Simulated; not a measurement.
# Pd3Ca3Sb3, a composed functional: a self-consistent calculation at fixed positions

Program: an electronic-structure code (development build), plane waves with its own PAW datasets. The cell is a known structure type with other elements put in, then strained and with its atoms displaced. It was generated, and needn't be a real material.

## Input

Lengths are in Å, energies in eV and positions fractional. Keys for the starting density, mixing and convergence are left out.

```yaml
crystal:
  lattice:
    - [7.699663, 0.006272, -0.003372]
    - [-3.844399, 6.67024, 0.001778]
    - [-0.001669, 5.3e-05, 3.810903]
  atoms:
    - { symbol: Pd, position: [0.317381, 0.649221, 0.017846] }
    - { symbol: Pd, position: [0.683406, 0.332961, 0.043698] }
    - { symbol: Ca, position: [0.598687, 0.997472, 0.539818] }
    - { symbol: Ca, position: [0.373365, 0.398896, 0.453631] }
    - { symbol: Ca, position: [0.017369, 0.59935, 0.525166] }
    - { symbol: Sb, position: [0.291033, 0.990536, 0.969534] }
    - { symbol: Sb, position: [0.702038, 0.706135, 0.059467] }
    - { symbol: Sb, position: [0.021231, 0.28727, 0.976713] }
    - { symbol: Pd, position: [0.997362, 0.021173, 0.528447] }
kpoints:
  mp_grid: { grid: [3, 3, 5], shift: [0.0, 0.0, 0.5] }
magnetization:
  spin_polarized: false
scf:
  occupations: { method: fermi_dirac }
  lower_state_search: "off"
hamiltonian:
  pseudopotentials: { kind: paw }
  xc: { exchange: b88, correlation: lyp }
basis:
  ecutwfc: 420
```

## Result

- Free energy: -45940.4184 eV per cell, -5104.4909 eV per atom (its zero depends on the PAW datasets)
- Energy extrapolated to zero smearing: -45940.3591 eV per cell
- Valence electrons: 129
- k-points at the start of the run: 23
- Spin: not polarised

Electrons near each atom are the smooth valence density's integral over a sphere (radii in Å: Pd 1.40, Ca 1.40, Sb 1.40). The spheres may overlap, only waves up to 11 Å⁻¹ are summed, and the values aren't ionic charges.

| Atom | Electrons |
|---|---|
| Pd 1 | 17.52 |
| Pd 2 | 17.33 |
| Ca 3 | 8.58 |
| Ca 4 | 8.65 |
| Ca 5 | 8.59 |
| Sb 6 | 13.24 |
| Sb 7 | 13.21 |
| Sb 8 | 13.37 |
| Pd 9 | 17.31 |

Long-wave Fourier components of the smooth valence density, as its integral over the cell times exp(-iG·r), in electrons:

| h k l | d, Å | Re | Im |
|---|---|---|---|
| 1 0 0 | 6.674 | 4.33 | -3.69 |
| 0 1 0 | 6.673 | -0.37 | -2.48 |
| 1 -1 0 | 6.665 | 0.33 | 6.64 |
| 1 1 0 | 3.855 | 16.3 | -11.3 |
| 2 -1 0 | 3.850 | 20.7 | 12.6 |
| 1 -2 0 | 3.849 | 15.4 | -9.75 |
| 0 0 1 | 3.811 | 24.5 | -2.35 |
| 2 0 0 | 3.337 | -3.54 | -3.77 |
| 0 2 0 | 3.337 | 4.65 | -3.80 |
| 2 -2 0 | 3.332 | 4.86 | 10.7 |
| 1 0 -1 | 3.311 | -20.2 | -8.10 |
| 1 -1 -1 | 3.309 | -14.7 | 1.61 |
| 0 1 1 | 3.309 | -15.8 | 10.4 |
| 0 1 -1 | 3.309 | -18.7 | -8.39 |

This state isn't known to be the ground state.
